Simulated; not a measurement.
# Ge2BaAl2Pb, PBE: a self-consistent calculation at fixed positions

Program: an electronic-structure code (development build), plane waves with its own PAW datasets. The cell is a crystal's, with a point defect. It was generated, and needn't be a real material.

## Input

Lengths are in Å, energies in eV and positions fractional. Keys for the starting density, mixing and convergence are left out.

```yaml
crystal:
  lattice:
    - [-0.099899, 4.570485, -0.030865]
    - [4.796273, -0.099899, -0.122329]
    - [2.544806, 2.284902, -7.369338]
  atoms:
    - { symbol: Ge, position: [0.378528, 0.359506, 0.267772] }
    - { symbol: Ge, position: [0.672052, 0.639209, 0.712843] }
    - { symbol: Ba, position: [0.00138, 0.987421, 0.005192] }
    - { symbol: Al, position: [0.712595, 0.209285, 0.50472] }
    - { symbol: Al, position: [0.236484, 0.78142, 0.494172] }
    - { symbol: Pb, position: [0.18429, 0.190731, 0.554249] }
kpoints:
  mp_grid: { grid: [4, 4, 3], shift: [0.5, 0.0, 0.5] }
magnetization:
  spin_polarized: false
scf:
  occupations: { method: fermi_dirac }
  lower_state_search: "off"
hamiltonian:
  pseudopotentials: { kind: paw }
  xc: pbe
basis:
  ecutwfc: 420
```

## Result

- Free energy: -27512.6345 eV per cell, -4585.4391 eV per atom (its zero depends on the PAW datasets)
- Energy extrapolated to zero smearing: -27512.5858 eV per cell
- Valence electrons: 58
- k-points at the start of the run: 24
- Spin: not polarised

Electrons near each atom are the smooth valence density's integral over a sphere (radii in Å: Ge 1.40, Ba 1.40, Al 1.40, Pb 1.40). The spheres may overlap, only waves up to 11 Å⁻¹ are summed, and the values aren't ionic charges.

| Atom | Electrons |
|---|---|
| Ge 1 | 13.42 |
| Ge 2 | 12.78 |
| Ba 3 | 7.32 |
| Al 4 | 2.57 |
| Al 5 | 2.51 |
| Pb 6 | 13.15 |

Long-wave Fourier components of the smooth valence density, as its integral over the cell times exp(-iG·r), in electrons:

| h k l | d, Å | Re | Im |
|---|---|---|---|
| 0 0 1 | 7.285 | -12.7 | 3.58 |
| 0 1 1 | 4.622 | -10.2 | 9.74 |
| 0 1 0 | 4.479 | -4.69 | -9.19 |
| 1 0 1 | 4.377 | -10.6 | 11.4 |
| 1 0 0 | 4.339 | -4.31 | -7.09 |
| 0 0 2 | 3.642 | -6.81 | -8.53 |
| 0 1 2 | 3.503 | 19.8 | -5.83 |
| 1 -1 0 | 3.378 | 31.4 | -3.61 |
| 1 0 2 | 3.353 | 19.0 | -8.92 |
| 0 1 -1 | 3.323 | 15.8 | 5.58 |
| 1 0 -1 | 3.302 | 16.1 | 2.04 |
| 1 1 1 | 3.236 | 30.0 | 1.45 |
| 1 -1 -1 | 3.096 | -6.54 | -2.00 |
| 1 -1 1 | 3.035 | -5.22 | 2.25 |

This state isn't known to be the ground state.
